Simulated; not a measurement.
# Ga3Zn3Ce3, r2SCAN: a self-consistent calculation at fixed positions

Program: an electronic-structure code (development build), plane waves with its own PAW datasets. The cell is a known structure type with other elements put in, then strained and with its atoms displaced. It was generated, and needn't be a real material.

## Input

Lengths are in Å, energies in eV and positions fractional. Keys for the starting density, mixing and convergence are left out.

```yaml
crystal:
  lattice:
    - [3.847985, 6.665122, 0.043775]
    - [-3.792695, 6.6332, -0.014185]
    - [0.035021, 0.010323, 4.569774]
  atoms:
    - { symbol: Ga, position: [0.979425, 0.004497, 0.010644] }
    - { symbol: Ga, position: [0.327153, 0.336529, 0.505869] }
    - { symbol: Ga, position: [0.684135, 0.645698, 0.528779] }
    - { symbol: Zn, position: [0.757925, 0.244424, 0.508294] }
    - { symbol: Zn, position: [0.270469, 0.988303, 0.504707] }
    - { symbol: Zn, position: [0.991967, 0.775507, 0.495576] }
    - { symbol: Ce, position: [0.433809, 0.560111, 0.999885], spin: 1.0 }
    - { symbol: Ce, position: [0.587401, 0.991613, 0.019716], spin: 1.0 }
    - { symbol: Ce, position: [0.989925, 0.429194, 0.979135], spin: 1.0 }
kpoints:
  mp_grid: { grid: [3, 3, 4], shift: [0.0, 0.0, 0.0] }
magnetization:
  spin_polarized: true
scf:
  occupations: { method: fermi_dirac }
hamiltonian:
  pseudopotentials: { kind: paw }
  xc: r2scan
basis:
  ecutwfc: 500
```

## Result

- Free energy: -41120.1953 eV per cell, -4568.9106 eV per atom (its zero depends on the PAW datasets)
- Energy extrapolated to zero smearing: -41120.1026 eV per cell
- Valence electrons: 111
- k-points at the start of the run: 19
- Spin: collinear
- Total spin moment of the cell: about 3.3 μB

Electrons near each atom are the smooth valence density's integral over a sphere (radii in Å: Ga 1.40, Zn 1.40, Ce 1.40). The spheres may overlap, only waves up to 11 Å⁻¹ are summed, and the values aren't ionic charges. The spin moments are the program's own, from other spheres that don't overlap.

| Atom | Electrons | Spin moment, μB |
|---|---|---|
| Ga 1 | 11.88 | -0.02 |
| Ga 2 | 11.98 | -0.01 |
| Ga 3 | 12.04 | -0.02 |
| Zn 4 | 11.04 | 0.00 |
| Zn 5 | 10.99 | 0.00 |
| Zn 6 | 11.01 | 0.00 |
| Ce 7 | 9.25 | 1.04 |
| Ce 8 | 9.25 | 1.03 |
| Ce 9 | 9.27 | 0.99 |

Long-wave Fourier components of the smooth valence density, as its integral over the cell times exp(-iG·r), in electrons:

| h k l | d, Å | Re | Im |
|---|---|---|---|
| 1 1 0 | 6.649 | 4.33 | 1.02 |
| 1 0 0 | 6.648 | 4.21 | 4.29 |
| 0 1 0 | 6.601 | 3.59 | -0.51 |
| 0 0 1 | 4.569 | -18.5 | 2.28 |
| 2 1 0 | 3.848 | 14.5 | 11.0 |
| 1 2 0 | 3.820 | 14.0 | -4.14 |
| 1 -1 0 | 3.820 | 14.5 | -7.58 |
| 1 0 1 | 3.793 | 4.23 | 1.36 |
| 0 1 -1 | 3.776 | 5.16 | 3.15 |
| 1 1 1 | 3.773 | 8.32 | 0.09 |
| 1 1 -1 | 3.758 | 2.96 | 2.78 |
| 1 0 -1 | 3.739 | 6.50 | 2.10 |
| 0 1 1 | 3.738 | 5.08 | -3.43 |
| 2 2 0 | 3.325 | 1.93 | 4.71 |

This state isn't known to be the ground state. An open f shell has many self-consistent states, and a run often ends in a higher one.
